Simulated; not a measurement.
# Au6Sn5Si2, PBE: a self-consistent calculation at fixed positions

Program: an electronic-structure code (development build), plane waves with its own PAW datasets. The cell is a known structure type with other elements put in, then strained and with its atoms displaced. It was generated, and needn't be a real material.

## Input

Lengths are in Å, energies in eV and positions fractional. Keys for the starting density, mixing and convergence are left out.

```yaml
crystal:
  lattice:
    - [7.008178, -0.044059, 0.028014]
    - [-3.542245, 6.106005, 0.00416]
    - [0.023773, 0.017801, 5.997199]
  atoms:
    - { symbol: Au, position: [0.239725, 0.958796, 0.218909] }
    - { symbol: Au, position: [0.701657, 0.732679, 0.766265] }
    - { symbol: Au, position: [0.003284, 0.271175, 0.233172] }
    - { symbol: Au, position: [0.324442, 0.00286, 0.743032] }
    - { symbol: Au, position: [0.783801, 0.759011, 0.220736] }
    - { symbol: Au, position: [0.00604, 0.257794, 0.776161] }
    - { symbol: Sn, position: [0.305625, 0.602328, 0.52989] }
    - { symbol: Sn, position: [0.644101, 0.35196, 0.446547] }
    - { symbol: Sn, position: [0.977094, 0.573183, 0.003463] }
    - { symbol: Sn, position: [0.566443, 0.970566, 0.971051] }
    - { symbol: Sn, position: [0.431022, 0.43007, 0.002375] }
    - { symbol: Si, position: [0.003978, 0.017317, 0.972192] }
    - { symbol: Si, position: [0.049503, 0.004435, 0.522742] }
kpoints:
  mp_grid: { grid: [3, 3, 3], shift: [0.5, 0.0, 0.0] }
magnetization:
  spin_polarized: false
scf:
  occupations: { method: cold, width: 0.0812 }
  lower_state_search: "off"
hamiltonian:
  pseudopotentials: { kind: paw }
  xc: pbe
basis:
  ecutwfc: 420
```

## Result

- Free energy: -110281.4356 eV per cell, -8483.1874 eV per atom (its zero depends on the PAW datasets)
- Energy extrapolated to zero smearing: -110281.4378 eV per cell
- Valence electrons: 192
- k-points at the start of the run: 14
- Spin: not polarised

Electrons near each atom are the smooth valence density's integral over a sphere (radii in Å: Au 1.40, Sn 1.40, Si 1.40). The spheres may overlap, only waves up to 11 Å⁻¹ are summed, and the values aren't ionic charges.

| Atom | Electrons |
|---|---|
| Au 1 | 18.16 |
| Au 2 | 18.24 |
| Au 3 | 18.08 |
| Au 4 | 18.26 |
| Au 5 | 18.25 |
| Au 6 | 18.37 |
| Sn 7 | 12.21 |
| Sn 8 | 12.13 |
| Sn 9 | 12.41 |
| Sn 10 | 12.63 |
| Sn 11 | 12.41 |
| Si 12 | 4.88 |
| Si 13 | 3.76 |

Long-wave Fourier components of the smooth valence density, as its integral over the cell times exp(-iG·r), in electrons:

| h k l | d, Å | Re | Im |
|---|---|---|---|
| 1 -1 0 | 6.106 | 11.7 | 1.76 |
| 0 1 0 | 6.083 | 8.32 | 3.62 |
| 1 0 0 | 6.040 | 9.70 | -1.54 |
| 0 0 1 | 5.997 | 24.2 | 1.29 |
| 1 -1 1 | 4.287 | -9.49 | -0.68 |
| 0 1 1 | 4.284 | 6.78 | 7.52 |
| 1 0 1 | 4.277 | 8.67 | -9.50 |
| 1 -1 -1 | 4.270 | 14.9 | 4.44 |
| 0 1 -1 | 4.258 | 7.41 | 1.63 |
| 1 0 -1 | 4.235 | 2.79 | 20.2 |
| 1 -2 0 | 3.530 | -28.9 | -37.9 |
| 2 -1 0 | 3.504 | -13.4 | 46.7 |
| 1 1 0 | 3.491 | -21.9 | -35.5 |
| 2 -2 0 | 3.053 | -17.4 | 10.9 |

This state isn't known to be the ground state.
